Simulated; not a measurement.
# N3Sn2K2, LDA with spin-orbit coupling: a self-consistent calculation at fixed positions

Program: an electronic-structure code (development build), plane waves with its own PAW datasets. The cell is a known structure type with other elements put in, at an estimated volume. It was generated, and needn't be a real material.

## Input

Lengths are in Å, energies in eV and positions fractional. Keys for the starting density, mixing and convergence are left out.

```yaml
crystal:
  lattice:
    - [3.036546, 1.753151, 4.833041]
    - [-3.036546, 1.753151, 4.833041]
    - [0.0, -3.506302, 4.833041]
  atoms:
    - { symbol: "N", position: [0.0, 0.0, 0.5] }
    - { symbol: "N", position: [0.5, 0.0, 0.0] }
    - { symbol: "N", position: [0.0, 0.5, 0.0] }
    - { symbol: Sn, position: [0.24013, 0.24013, 0.24013] }
    - { symbol: Sn, position: [0.75987, 0.75987, 0.75987] }
    - { symbol: K, position: [0.0, 0.0, 0.0] }
    - { symbol: K, position: [0.5, 0.5, 0.5] }
kpoints:
  mp_grid: { grid: [4, 4, 4], shift: [0.0, 0.0, 0.0] }
magnetization:
  noncollinear: true
  spin_orbit: true
scf:
  occupations: { method: gaussian, width: 0.1774 }
hamiltonian:
  pseudopotentials: { kind: paw_fr }
  xc: lda
basis:
  ecutwfc: 420
```

## Result

- Free energy: -15874.0589 eV per cell, -2267.7227 eV per atom (its zero depends on the PAW datasets)
- Energy extrapolated to zero smearing: -15874.0114 eV per cell
- Valence electrons: 61
- k-points at the start of the run: 13
- Spin: spinor wavefunctions, with every site's spin moment under 0.01 μB

Electrons near each atom are the smooth valence density's integral over a sphere (radii in Å: N 1.02, Sn 1.40, K 1.40). The spheres may overlap, only waves up to 11 Å⁻¹ are summed, and the values aren't ionic charges.

| Atom | Electrons |
|---|---|
| N 1 | 4.69 |
| N 2 | 4.69 |
| N 3 | 4.69 |
| Sn 4 | 12.59 |
| Sn 5 | 12.59 |
| K 6 | 7.85 |
| K 7 | 7.85 |

Long-wave Fourier components of the smooth valence density, as its integral over the cell times exp(-iG·r), in electrons:

| h k l | d, Å | Re | Im |
|---|---|---|---|
| 0 0 1 | 4.944 | 5.85 | 0.00 |
| 0 1 0 | 4.944 | 5.85 | 0.00 |
| 1 0 0 | 4.944 | 5.85 | 0.00 |
| 1 1 1 | 4.833 | -17.4 | 0.00 |
| 0 1 1 | 4.257 | -11.7 | 0.00 |
| 1 0 1 | 4.257 | -11.7 | 0.00 |
| 1 1 0 | 4.257 | -11.7 | 0.00 |
| 0 1 -1 | 3.037 | 23.1 | 0.00 |
| 1 0 -1 | 3.037 | 23.1 | 0.00 |
| 1 -1 0 | 3.037 | 23.1 | 0.00 |
| 1 1 2 | 2.985 | 22.3 | 0.00 |
| 1 2 1 | 2.985 | 22.3 | 0.00 |
| 2 1 1 | 2.985 | 22.3 | 0.00 |
| 1 1 -1 | 2.587 | -7.98 | 0.00 |

A later search on this cell and these settings reached a lower state, so the state above isn't the ground state.
